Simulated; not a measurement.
# Pb2AgBr2O2, a composed functional: a self-consistent calculation at fixed positions

Program: an electronic-structure code (development build), plane waves with its own PAW datasets. The cell is a crystal's, with a point defect. It was generated, and needn't be a real material.

## Input

Lengths are in Å, energies in eV and positions fractional. Keys for the starting density, mixing and convergence are left out.

```yaml
crystal:
  lattice:
    - [4.010695, -0.032148, 0.015886]
    - [-0.032148, 4.047844, 0.013597]
    - [0.044174, 0.037808, 11.241442]
  atoms:
    - { symbol: Pb, position: [0.244108, 0.245844, 0.896916] }
    - { symbol: Pb, position: [0.74222, 0.742025, 0.107499] }
    - { symbol: Ag, position: [0.729898, 0.737043, 0.65946] }
    - { symbol: Br, position: [0.266744, 0.258965, 0.596152] }
    - { symbol: Br, position: [0.746922, 0.756843, 0.406023] }
    - { symbol: O, position: [0.747555, 0.250723, 0.004108] }
    - { symbol: O, position: [0.250143, 0.726947, 0.005905] }
kpoints:
  mp_grid: { grid: [3, 3, 1], shift: [0, 0, 0] }
magnetization:
  spin_polarized: false
scf:
  occupations: { method: gaussian, width: 0.2219 }
hamiltonian:
  pseudopotentials: { kind: paw }
  xc:
    exchange: pbe
    correlation: pbe
    exx: { coeff: 0.438, omega: 0.315 }
total_charge: -2
basis:
  ecutwfc: 420
```

## Result

The hybrid ran on the mesh above. Its free energy and density were then corrected to a 5×5×2 mesh, by adding the change that a PBE run showed between the two meshes.

- Free energy: -38114.8513 eV per cell, -5444.9788 eV per atom (its zero depends on the PAW datasets)
- Valence electrons: 75
- k-points at the start of the run: 5
- Spin: not polarised

Electrons near each atom are the smooth valence density's integral over a sphere (radii in Å: Pb 1.40, Ag 1.40, Br 1.40, O 0.95). The spheres may overlap, only waves up to 11 Å⁻¹ are summed, and the values aren't ionic charges.

| Atom | Electrons |
|---|---|
| Pb 1 | 12.01 |
| Pb 2 | 12.04 |
| Ag 3 | 17.98 |
| Br 4 | 6.20 |
| Br 5 | 6.20 |
| O 6 | 5.73 |
| O 7 | 5.74 |

Long-wave Fourier components of the smooth valence density, as its integral over the cell times exp(-iG·r), in electrons:

| h k l | d, Å | Re | Im |
|---|---|---|---|
| 0 0 1 | 11.241 | 11.8 | 14.9 |
| 0 0 2 | 5.620 | 13.8 | -15.8 |
| 0 1 0 | 4.047 | -2.27 | 15.0 |
| 1 0 0 | 4.010 | -2.62 | 15.0 |
| 0 1 1 | 3.816 | 3.59 | -8.85 |
| 0 1 -1 | 3.800 | -4.05 | -7.31 |
| 1 0 1 | 3.787 | 4.97 | -9.25 |
| 1 0 -1 | 3.768 | -2.46 | -6.71 |
| 0 0 3 | 3.747 | 19.0 | 0.97 |
| 0 1 2 | 3.295 | 21.6 | -4.19 |
| 1 0 2 | 3.277 | 22.0 | -3.56 |
| 0 1 -2 | 3.274 | -22.1 | -8.13 |
| 1 0 -2 | 3.252 | -21.0 | -8.49 |
| 1 -1 0 | 2.872 | 23.1 | 1.21 |

This state isn't known to be the ground state.
